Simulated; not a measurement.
# Tl2S2, a composed functional: a self-consistent calculation at fixed positions

Program: an electronic-structure code (development build), plane waves with its own PAW datasets. The cell is a known structure type with other elements put in, at an estimated volume. It was generated, and needn't be a real material.

## Input

Lengths are in Å, energies in eV and positions fractional. Keys for the starting density, mixing and convergence are left out.

```yaml
crystal:
  lattice:
    - [3.98965, 0.0, 0.0]
    - [1.994825, -5.639637, 0.0]
    - [0.0, 0.0, -4.574566]
  atoms:
    - { symbol: Tl, position: [0.392, 0.216, 0.75] }
    - { symbol: Tl, position: [0.608, 0.784, 0.25] }
    - { symbol: S, position: [0.133, 0.734, 0.75] }
    - { symbol: S, position: [0.867, 0.266, 0.25] }
kpoints:
  mp_grid: { grid: [5, 3, 4], shift: [0.5, 0.0, 0.5] }
magnetization:
  spin_polarized: false
scf:
  occupations: { method: fermi_dirac, width: 0.0332 }
  lower_state_search: "off"
hamiltonian:
  pseudopotentials: { kind: paw }
  xc: { exchange: r2scan, correlation: pbe }
basis:
  ecutwfc: 500
```

## Result

- Free energy: -24725.5891 eV per cell, -6181.3973 eV per atom (its zero depends on the PAW datasets)
- Energy extrapolated to zero smearing: -24725.5850 eV per cell
- Valence electrons: 38
- k-points at the start of the run: 16
- Spin: not polarised

Electrons near each atom are the smooth valence density's integral over a sphere (radii in Å: Tl 1.40, S 1.32). The spheres may overlap, only waves up to 11 Å⁻¹ are summed, and the values aren't ionic charges.

| Atom | Electrons |
|---|---|
| Tl 1 | 11.09 |
| Tl 2 | 11.09 |
| S 3 | 5.11 |
| S 4 | 5.11 |

Long-wave Fourier components of the smooth valence density, as its integral over the cell times exp(-iG·r), in electrons:

| h k l | d, Å | Re | Im |
|---|---|---|---|
| 0 1 0 | 5.640 | 3.51 | 0.00 |
| 1 0 0 | 3.761 | -8.31 | 0.00 |
| 1 1 0 | 3.761 | -8.31 | 0.00 |
| 0 1 1 | 3.553 | 9.05 | 0.00 |
| 0 1 -1 | 3.553 | -9.05 | 0.00 |
| 1 0 1 | 2.905 | 12.0 | 0.00 |
| 1 0 -1 | 2.905 | -12.0 | 0.00 |
| 1 1 1 | 2.905 | -12.0 | 0.00 |
| 1 1 -1 | 2.905 | 12.0 | 0.00 |
| 0 2 0 | 2.820 | -16.2 | 0.00 |
| 1 2 0 | 2.736 | 2.12 | 0.00 |
| 1 -1 0 | 2.736 | 2.12 | 0.00 |
| 0 2 1 | 2.400 | 4.99 | 0.00 |
| 0 2 -1 | 2.400 | -4.99 | 0.00 |

This state isn't known to be the ground state.
